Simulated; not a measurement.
# Te2B4C4, PBE: a self-consistent calculation at fixed positions

Program: an electronic-structure code (development build), plane waves with its own PAW datasets. The cell is a known structure type with other elements put in, at an estimated volume. It was generated, and needn't be a real material.

## Input

Lengths are in Å, energies in eV and positions fractional. Keys for the starting density, mixing and convergence are left out.

```yaml
crystal:
  lattice:
    - [5.553729, 0.0, 0.0]
    - [0.0, 5.553729, 0.0]
    - [0.0, 0.0, 3.676666]
  atoms:
    - { symbol: Te, position: [0.0, 0.0, 0.0] }
    - { symbol: Te, position: [0.5, 0.5, 0.0] }
    - { symbol: B, position: [0.3626, 0.8626, 0.5] }
    - { symbol: B, position: [0.1374, 0.3626, 0.5] }
    - { symbol: B, position: [0.6374, 0.1374, 0.5] }
    - { symbol: B, position: [0.8626, 0.6374, 0.5] }
    - { symbol: C, position: [0.162, 0.662, 0.5] }
    - { symbol: C, position: [0.338, 0.162, 0.5] }
    - { symbol: C, position: [0.838, 0.338, 0.5] }
    - { symbol: C, position: [0.662, 0.838, 0.5] }
kpoints:
  mp_grid: { grid: [3, 3, 5], shift: [0.5, 0.5, 0.5] }
magnetization:
  spin_polarized: false
scf:
  occupations: { method: fermi_dirac }
  lower_state_search: "off"
hamiltonian:
  pseudopotentials: { kind: paw }
  xc: pbe
basis:
  ecutwfc: 420
```

## Result

- Free energy: -15577.9731 eV per cell, -1557.7973 eV per atom (its zero depends on the PAW datasets)
- Energy extrapolated to zero smearing: -15577.9112 eV per cell
- Valence electrons: 60
- k-points at the start of the run: 9
- Spin: not polarised

Electrons near each atom are the smooth valence density's integral over a sphere (radii in Å: Te 1.40, B 1.15, C 1.06). The spheres may overlap, only waves up to 11 Å⁻¹ are summed, and the values aren't ionic charges.

| Atom | Electrons |
|---|---|
| Te 1 | 13.93 |
| Te 2 | 13.93 |
| B 3 | 3.42 |
| B 4 | 3.42 |
| B 5 | 3.42 |
| B 6 | 3.42 |
| C 7 | 4.05 |
| C 8 | 4.05 |
| C 9 | 4.05 |
| C 10 | 4.05 |

Long-wave Fourier components of the smooth valence density, as its integral over the cell times exp(-iG·r), in electrons:

| h k l | d, Å | Re | Im |
|---|---|---|---|
| 1 1 0 | 3.927 | 16.3 | 0.00 |
| 1 -1 0 | 3.927 | 16.3 | 0.00 |
| 0 0 1 | 3.677 | 3.50 | 0.00 |
| 0 2 0 | 2.777 | 12.7 | 0.00 |
| 2 0 0 | 2.777 | 12.7 | 0.00 |
| 1 1 1 | 2.684 | 21.0 | 0.00 |
| 1 1 -1 | 2.684 | 21.0 | 0.00 |
| 1 -1 1 | 2.684 | 21.0 | 0.00 |
| 1 -1 -1 | 2.684 | 21.0 | 0.00 |
| 1 2 0 | 2.484 | -2.93 | 0.00 |
| 1 -2 0 | 2.484 | 2.93 | 0.00 |
| 2 1 0 | 2.484 | 2.93 | 0.00 |
| 2 -1 0 | 2.484 | -2.93 | 0.00 |
| 0 2 1 | 2.216 | 17.0 | 0.00 |

This state isn't known to be the ground state.
